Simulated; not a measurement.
# Se4Ag8, r2SCAN: a self-consistent calculation at fixed positions

Program: an electronic-structure code (development build), plane waves with its own PAW datasets. The cell is a known structure type with other elements put in, then strained and with its atoms displaced. It was generated, and needn't be a real material.

## Input

Lengths are in Å, energies in eV and positions fractional. Keys for the starting density, mixing and convergence are left out.

```yaml
crystal:
  lattice:
    - [7.100219, 0.050606, 0.13506]
    - [0.031394, 4.4988, -0.114715]
    - [0.157001, -0.214959, 8.47749]
  atoms:
    - { symbol: Se, position: [0.318221, 0.228817, 0.113604] }
    - { symbol: Se, position: [0.189298, 0.782706, 0.631684] }
    - { symbol: Se, position: [0.807469, 0.234837, 0.388692] }
    - { symbol: Se, position: [0.675846, 0.758861, 0.877968] }
    - { symbol: Ag, position: [0.669995, 0.237355, 0.094903] }
    - { symbol: Ag, position: [0.828627, 0.728828, 0.57479] }
    - { symbol: Ag, position: [0.155748, 0.27384, 0.410948] }
    - { symbol: Ag, position: [0.343103, 0.761278, 0.926064] }
    - { symbol: Ag, position: [0.498789, 0.256906, 0.674966] }
    - { symbol: Ag, position: [0.990144, 0.739423, 0.177011] }
    - { symbol: Ag, position: [0.991848, 0.219382, 0.820406] }
    - { symbol: Ag, position: [0.5042, 0.763777, 0.319414] }
kpoints:
  mp_grid: { grid: [3, 4, 2], shift: [0.5, 0.5, 0.5] }
magnetization:
  spin_polarized: false
scf:
  occupations: { method: fermi_dirac }
  lower_state_search: "off"
hamiltonian:
  pseudopotentials: { kind: paw }
  xc: r2scan
basis:
  ecutwfc: 500
```

## Result

- Free energy: -82742.9742 eV per cell, -6895.2478 eV per atom (its zero depends on the PAW datasets)
- Energy extrapolated to zero smearing: -82742.9627 eV per cell
- Valence electrons: 216
- k-points at the start of the run: 12
- Spin: not polarised

Electrons near each atom are the smooth valence density's integral over a sphere (radii in Å: Se 1.40, Ag 1.40). The spheres may overlap, only waves up to 11 Å⁻¹ are summed, and the values aren't ionic charges.

| Atom | Electrons |
|---|---|
| Se 1 | 15.04 |
| Se 2 | 14.96 |
| Se 3 | 15.03 |
| Se 4 | 15.05 |
| Ag 5 | 18.05 |
| Ag 6 | 18.02 |
| Ag 7 | 18.00 |
| Ag 8 | 18.13 |
| Ag 9 | 17.80 |
| Ag 10 | 17.79 |
| Ag 11 | 17.80 |
| Ag 12 | 17.79 |

Long-wave Fourier components of the smooth valence density, as the integral over the cell of the density times exp(-iG·r), in electrons:

| h k l | d, Å | Re | Im |
|---|---|---|---|
| 0 0 1 | 8.465 | 0.09 | -1.57 |
| 1 0 0 | 7.096 | -2.14 | 3.79 |
| 1 0 1 | 5.543 | -15.0 | -3.34 |
| 1 0 -1 | 5.339 | -19.0 | -2.34 |
| 0 1 0 | 4.494 | 7.05 | 0.14 |
| 0 0 2 | 4.232 | -3.83 | -1.56 |
| 0 1 -1 | 4.056 | 16.0 | -0.35 |
| 0 1 1 | 3.888 | -5.43 | 4.27 |
| 1 1 0 | 3.824 | -1.62 | -4.02 |
| 1 -1 0 | 3.770 | -1.75 | 0.47 |
| 1 0 2 | 3.697 | -3.19 | 1.70 |
| 1 0 -2 | 3.575 | 2.18 | -1.09 |
| 2 0 0 | 3.548 | -2.77 | 1.48 |
| 1 -1 1 | 3.528 | -6.91 | 5.57 |

This state isn't known to be the ground state.
